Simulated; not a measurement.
# Fe2O2P2, a composed functional: a self-consistent calculation at fixed positions

Program: an electronic-structure code (development build), plane waves with its own PAW datasets. The cell is a known structure type with other elements put in, at an estimated volume. It was generated, and needn't be a real material.

## Input

Lengths are in Å, energies in eV and positions fractional. Keys for the starting density, mixing and convergence are left out.

```yaml
crystal:
  lattice:
    - [3.427798, 0.0, 0.0]
    - [0.0, 3.427798, 0.0]
    - [0.0, 0.0, 5.802991]
  atoms:
    - { symbol: Fe, position: [0.0, 0.5, 0.18] }
    - { symbol: Fe, position: [0.5, 0.0, 0.82] }
    - { symbol: O, position: [0.0, 0.0, 0.0] }
    - { symbol: O, position: [0.5, 0.5, 0.0] }
    - { symbol: P, position: [0.0, 0.5, 0.64] }
    - { symbol: P, position: [0.5, 0.0, 0.36] }
kpoints:
  mp_grid: { grid: [5, 5, 3], shift: [0.5, 0.5, 0.0] }
magnetization:
  spin_polarized: false
scf:
  occupations: { method: fermi_dirac }
  lower_state_search: "off"
hamiltonian:
  pseudopotentials: { kind: paw }
  xc: { exchange: pbe, correlation: lda }
basis:
  ecutwfc: 420
```

## Result

- Free energy: -11703.8133 eV per cell, -1950.6355 eV per atom (its zero depends on the PAW datasets)
- Energy extrapolated to zero smearing: -11703.6875 eV per cell
- Valence electrons: 54
- k-points at the start of the run: 12
- Spin: not polarised

Electrons near each atom are the smooth valence density's integral over a sphere (radii in Å: Fe 1.40, O 0.95, P 1.39). The spheres may overlap, only waves up to 11 Å⁻¹ are summed, and the values aren't ionic charges.

| Atom | Electrons |
|---|---|
| Fe 1 | 16.09 |
| Fe 2 | 16.09 |
| O 3 | 5.69 |
| O 4 | 5.69 |
| P 5 | 4.29 |
| P 6 | 4.29 |

Long-wave Fourier components of the smooth valence density, as its integral over the cell times exp(-iG·r), in electrons:

| h k l | d, Å | Re | Im |
|---|---|---|---|
| 0 0 1 | 5.803 | 18.5 | 0.00 |
| 0 1 1 | 2.951 | 0.00 | 18.0 |
| 0 1 -1 | 2.951 | 0.00 | -18.0 |
| 1 0 1 | 2.951 | 0.00 | -18.0 |
| 1 0 -1 | 2.951 | 0.00 | 18.0 |
| 0 0 2 | 2.901 | -6.28 | 0.00 |
| 1 1 0 | 2.424 | -14.2 | 0.00 |
| 1 -1 0 | 2.424 | -14.2 | 0.00 |
| 1 1 1 | 2.237 | -0.12 | 0.00 |
| 1 1 -1 | 2.237 | -0.12 | 0.00 |
| 1 -1 1 | 2.237 | -0.12 | 0.00 |
| 1 -1 -1 | 2.237 | -0.12 | 0.00 |
| 0 1 2 | 2.215 | 0.00 | 15.5 |
| 0 1 -2 | 2.215 | 0.00 | -15.5 |

This state isn't known to be the ground state.
